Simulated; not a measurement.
# I4Pd2, PBE: a self-consistent calculation at fixed positions

Program: an electronic-structure code (development build), plane waves with its own PAW datasets. The cell is a known structure type with other elements put in, at an estimated volume. It was generated, and needn't be a real material.

## Input

Lengths are in Å, energies in eV and positions fractional. Keys for the starting density, mixing and convergence are left out.

```yaml
crystal:
  lattice:
    - [4.14520411, 0.0, 0.0]
    - [0.0, 4.14520411, 0.0]
    - [0.0, 0.0, 11.83393435]
  atoms:
    - { symbol: I, position: [0.0, 0.5, 0.139] }
    - { symbol: I, position: [0.0, 0.5, 0.639] }
    - { symbol: I, position: [0.5, 0.0, 0.361] }
    - { symbol: I, position: [0.5, 0.0, 0.861] }
    - { symbol: Pd, position: [0.0, 0.0, 0.0], spin: 1, spin_axis: [0.0, 0.0, 1.0] }
    - { symbol: Pd, position: [0.5, 0.5, 0.5], spin: -1, spin_axis: [0.0, 0.0, 1.0] }
kpoints:
  mp_grid: { grid: [4, 4, 2], shift: [0.0, 0.0, 0.0] }
magnetization:
  noncollinear: true
  spin_orbit: false
scf:
  occupations: { method: gaussian, width: 0.0719 }
hamiltonian:
  pseudopotentials: { kind: paw }
  xc: pbe
basis:
  ecutwfc: 420
```

## Result

- Free energy: -43997.3602 eV per cell, -7332.8934 eV per atom (its zero depends on the PAW datasets)
- Energy extrapolated to zero smearing: -43997.3505 eV per cell
- Valence electrons: 104
- k-points at the start of the run: 12
- Spin: spinor wavefunctions, with every site's spin moment under 0.01 μB

Electrons near each atom are the smooth valence density's integral over a sphere (radii in Å: I 1.40, Pd 1.40). The spheres may overlap, only waves up to 11 Å⁻¹ are summed, and the values aren't ionic charges.

| Atom | Electrons |
|---|---|
| I 1 | 15.05 |
| I 2 | 15.05 |
| I 3 | 15.05 |
| I 4 | 15.05 |
| Pd 5 | 17.21 |
| Pd 6 | 17.21 |

Long-wave Fourier components of the smooth valence density, as the integral over the cell of the density times exp(-iG·r), in electrons:

| h k l | d, Å | Re | Im |
|---|---|---|---|
| 0 0 2 | 5.917 | 21.7 | 0.00 |
| 0 1 1 | 3.912 | 27.3 | 0.00 |
| 0 1 -1 | 3.912 | 27.3 | 0.00 |
| 1 0 1 | 3.912 | 27.3 | 0.00 |
| 1 0 -1 | 3.912 | 27.3 | 0.00 |
| 0 1 2 | 3.395 | 0.00 | 43.7 |
| 0 1 -2 | 3.395 | 0.00 | -43.7 |
| 1 0 2 | 3.395 | 0.00 | -43.7 |
| 1 0 -2 | 3.395 | 0.00 | 43.7 |
| 0 0 4 | 2.958 | -14.4 | 0.00 |
| 1 1 0 | 2.931 | -16.6 | 0.00 |
| 1 -1 0 | 2.931 | -16.6 | 0.00 |
| 0 1 3 | 2.858 | 22.4 | 0.00 |
| 0 1 -3 | 2.858 | 22.4 | 0.00 |

This state isn't known to be the ground state.
